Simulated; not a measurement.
# Dy2Pt6, r2SCAN: a self-consistent calculation at fixed positions

Program: an electronic-structure code (development build), plane waves with its own PAW datasets. The cell is a known structure type with other elements put in, at an estimated volume. It was generated, and needn't be a real material.

## Input

Lengths are in Å, energies in eV and positions fractional. Keys for the starting density, mixing and convergence are left out.

```yaml
crystal:
  lattice:
    - [4.08158278, 4.08158278, 0.0]
    - [0.0, 4.08158278, 4.08158278]
    - [4.08158278, 0.0, 4.08158278]
  atoms:
    - { symbol: Dy, position: [0.0, 0.0, 0.0], spin: 5.0 }
    - { symbol: Dy, position: [0.5, 0.5, 0.5], spin: 5.0 }
    - { symbol: Pt, position: [0.0, 0.5, 0.0], spin: 0.0 }
    - { symbol: Pt, position: [0.5, 0.0, 0.5], spin: 0.0 }
    - { symbol: Pt, position: [0.0, 0.0, 0.5], spin: 0.0 }
    - { symbol: Pt, position: [0.5, 0.5, 0.0], spin: 0.0 }
    - { symbol: Pt, position: [0.0, 0.5, 0.5], spin: 0.0 }
    - { symbol: Pt, position: [0.5, 0.0, 0.0], spin: 0.0 }
kpoints:
  mp_grid: { grid: [4, 4, 4], shift: [0.0, 0.0, 0.0] }
magnetization:
  spin_polarized: true
scf:
  occupations: { method: fermi_dirac, width: 0.1464 }
hamiltonian:
  pseudopotentials: { kind: paw }
  xc: r2scan
basis:
  ecutwfc: 500
```

## Result

- Free energy: -96465.5486 eV per cell, -12058.1936 eV per atom (its zero depends on the PAW datasets)
- Energy extrapolated to zero smearing: -96465.3796 eV per cell
- Valence electrons: 148
- k-points at the start of the run: 36 (the crystal's symmetry wasn't imposed)
- Spin: collinear
- Total spin moment of the cell: about 10.2 μB

Electrons near each atom are the smooth valence density's integral over a sphere (radii in Å: Dy 1.40, Pt 1.40). The spheres may overlap, only waves up to 11 Å⁻¹ are summed, and the values aren't ionic charges. The spin moments are the program's own, from other spheres that don't overlap.

| Atom | Electrons | Spin moment, μB |
|---|---|---|
| Dy 1 | 18.01 | 4.99 |
| Dy 2 | 18.01 | 4.99 |
| Pt 3 | 17.07 | 0.01 |
| Pt 4 | 17.07 | 0.01 |
| Pt 5 | 17.07 | 0.01 |
| Pt 6 | 17.07 | 0.01 |
| Pt 7 | 17.07 | 0.01 |
| Pt 8 | 17.07 | 0.01 |

Long-wave Fourier components of the smooth valence density, as its integral over the cell times exp(-iG·r), in electrons:

| h k l | d, Å | Re | Im |
|---|---|---|---|
| 0 1 1 | 4.082 | 2.99 | 0.00 |
| 1 0 1 | 4.082 | 2.98 | 0.00 |
| 1 1 0 | 4.082 | 2.99 | 0.00 |
| 0 1 -1 | 2.886 | 3.33 | 0.00 |
| 1 0 -1 | 2.886 | 3.32 | 0.00 |
| 1 1 2 | 2.886 | 3.33 | 0.00 |
| 1 2 1 | 2.886 | 3.32 | 0.00 |
| 1 -1 0 | 2.886 | 3.33 | 0.00 |
| 2 1 1 | 2.886 | 3.33 | 0.00 |
| 0 1 2 | 2.461 | -0.02 | 0.00 |
| 0 2 1 | 2.461 | -0.02 | 0.00 |
| 1 1 -1 | 2.461 | 0.02 | 0.00 |
| 1 2 0 | 2.461 | 0.02 | 0.00 |
| 1 2 2 | 2.461 | -0.02 | 0.00 |

This state isn't known to be the ground state. An open f shell has many self-consistent states, and a run often ends in a higher one.
